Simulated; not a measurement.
# Tm2Pt4, PBE: a self-consistent calculation at fixed positions

Program: an electronic-structure code (development build), plane waves with its own PAW datasets. The cell is strained, with displaced atoms. It was generated, and needn't be a real material.

## Input

Lengths are in Å, energies in eV and positions fractional. Keys for the starting density, mixing and convergence are left out.

```yaml
crystal:
  lattice:
    - [-0.159585, 3.889712, 3.881714]
    - [3.668057, 0.097563, 3.624566]
    - [3.688428, 3.652936, 0.077191]
  atoms:
    - { symbol: Tm, position: [0.972538, 0.038923, 0.01588], spin: 2.0 }
    - { symbol: Tm, position: [0.246189, 0.276492, 0.194108], spin: -2.0 }
    - { symbol: Pt, position: [0.599038, 0.665765, 0.569436], spin: 0.0 }
    - { symbol: Pt, position: [0.162837, 0.588695, 0.631716], spin: 0.0 }
    - { symbol: Pt, position: [0.559161, 0.69522, 0.093921], spin: 0.0 }
    - { symbol: Pt, position: [0.632562, 0.087399, 0.587982], spin: 0.0 }
kpoints:
  mp_grid: { grid: [4, 4, 4], shift: [0.0, 0.0, 0.5] }
magnetization:
  spin_polarized: true
scf:
  occupations: { method: methfessel_paxton, width: 0.0309 }
hamiltonian:
  pseudopotentials: { kind: paw }
  xc: pbe
basis:
  ecutwfc: 420
```

## Result

- Free energy: -75917.6704 eV per cell, -12652.9451 eV per atom (its zero depends on the PAW datasets)
- Energy extrapolated to zero smearing: -75917.6705 eV per cell
- Valence electrons: 118
- k-points at the start of the run: 32
- Spin: collinear
- Total spin moment of the cell: about 0.0 μB

Electrons near each atom are the smooth valence density's integral over a sphere (radii in Å: Tm 1.40, Pt 1.40). The spheres may overlap, only waves up to 11 Å⁻¹ are summed, and the values aren't ionic charges. The spin moments are the program's own, from other spheres that don't overlap.

| Atom | Electrons | Spin moment, μB |
|---|---|---|
| Tm 1 | 21.05 | 1.41 |
| Tm 2 | 21.08 | -1.40 |
| Pt 3 | 17.49 | -0.01 |
| Pt 4 | 17.35 | -0.01 |
| Pt 5 | 17.49 | -0.01 |
| Pt 6 | 17.59 | -0.01 |

Long-wave Fourier components of the smooth valence density, as its integral over the cell times exp(-iG·r), in electrons:

| h k l | d, Å | Re | Im |
|---|---|---|---|
| 1 0 0 | 4.560 | -7.93 | -3.85 |
| 1 1 1 | 4.311 | -1.87 | -6.69 |
| 0 0 1 | 4.190 | 2.67 | -3.67 |
| 0 1 0 | 4.159 | 3.30 | 2.20 |
| 0 1 1 | 3.753 | 0.14 | -10.8 |
| 1 0 1 | 3.710 | 6.06 | -6.12 |
| 1 1 0 | 3.700 | -3.73 | 1.06 |
| 2 1 1 | 2.744 | 28.2 | 11.3 |
| 1 0 -1 | 2.697 | 27.9 | -5.59 |
| 1 -1 0 | 2.684 | 25.0 | 27.1 |
| 1 1 2 | 2.595 | 26.1 | -0.14 |
| 1 2 1 | 2.577 | 28.7 | -11.7 |
| 0 1 -1 | 2.511 | 25.8 | -6.27 |
| 1 -1 -1 | 2.329 | 24.8 | 26.6 |

This state isn't known to be the ground state. An open f shell has many self-consistent states, and a run often ends in a higher one.
